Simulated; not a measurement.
# TbMgIn5, r2SCAN: a self-consistent calculation at fixed positions

Program: an electronic-structure code (development build), plane waves with its own PAW datasets. The cell is a known structure type with other elements put in, then strained and with its atoms displaced. It was generated, and needn't be a real material.

## Input

Lengths are in Å, energies in eV and positions fractional. Keys for the starting density, mixing and convergence are left out.

```yaml
crystal:
  lattice:
    - [4.545073, 0.006889, -0.009039]
    - [0.006889, 4.568245, -0.010615]
    - [-0.014614, -0.017162, 7.376507]
  atoms:
    - { symbol: Tb, position: [0.031672, 0.056669, 0.036454] }
    - { symbol: Mg, position: [0.995853, 0.012025, 0.473143] }
    - { symbol: In, position: [0.481949, 0.463351, 0.023852] }
    - { symbol: In, position: [0.028464, 0.558288, 0.307475] }
    - { symbol: In, position: [0.529306, 0.065409, 0.281495] }
    - { symbol: In, position: [0.995165, 0.465002, 0.6742] }
    - { symbol: In, position: [0.506612, 0.949649, 0.677667] }
kpoints:
  mp_grid: { grid: [4, 4, 3], shift: [0.5, 0.5, 0.5] }
magnetization:
  spin_polarized: false
scf:
  occupations: { method: fermi_dirac }
  lower_state_search: standard
hamiltonian:
  pseudopotentials: { kind: paw }
  xc: r2scan
basis:
  ecutwfc: 500
```

## Result

- Free energy: -39935.8250 eV per cell, -5705.1179 eV per atom (its zero depends on the PAW datasets)
- Energy extrapolated to zero smearing: -39935.7275 eV per cell
- Valence electrons: 94
- k-points at the start of the run: 24
- Spin: not polarised

Electrons near each atom are the smooth valence density's integral over a sphere (radii in Å: Tb 1.40, Mg 1.40, In 1.40). The spheres may overlap, only waves up to 11 Å⁻¹ are summed, and the values aren't ionic charges.

| Atom | Electrons |
|---|---|
| Tb 1 | 17.00 |
| Mg 2 | 9.54 |
| In 3 | 11.62 |
| In 4 | 11.76 |
| In 5 | 11.79 |
| In 6 | 11.59 |
| In 7 | 11.52 |

Long-wave Fourier components of the smooth valence density, as its integral over the cell times exp(-iG·r), in electrons:

| h k l | d, Å | Re | Im |
|---|---|---|---|
| 0 0 1 | 7.376 | 2.26 | -8.72 |
| 0 1 0 | 4.568 | 12.1 | -7.62 |
| 1 0 0 | 4.545 | 13.0 | -3.09 |
| 0 1 -1 | 3.892 | 0.35 | -3.63 |
| 1 0 -1 | 3.876 | -4.10 | -1.18 |
| 0 1 1 | 3.876 | -5.23 | -10.3 |
| 1 0 1 | 3.863 | -6.50 | -6.71 |
| 0 0 2 | 3.688 | 2.28 | -10.9 |
| 1 1 0 | 3.227 | -3.87 | 0.43 |
| 1 -1 0 | 3.217 | -3.85 | 2.75 |
| 1 1 -1 | 2.963 | 9.22 | 1.78 |
| 1 1 1 | 2.950 | 29.5 | -8.78 |
| 1 -1 1 | 2.949 | 15.7 | -4.45 |
| 1 -1 -1 | 2.948 | 28.0 | 2.86 |

This state isn't known to be the ground state.
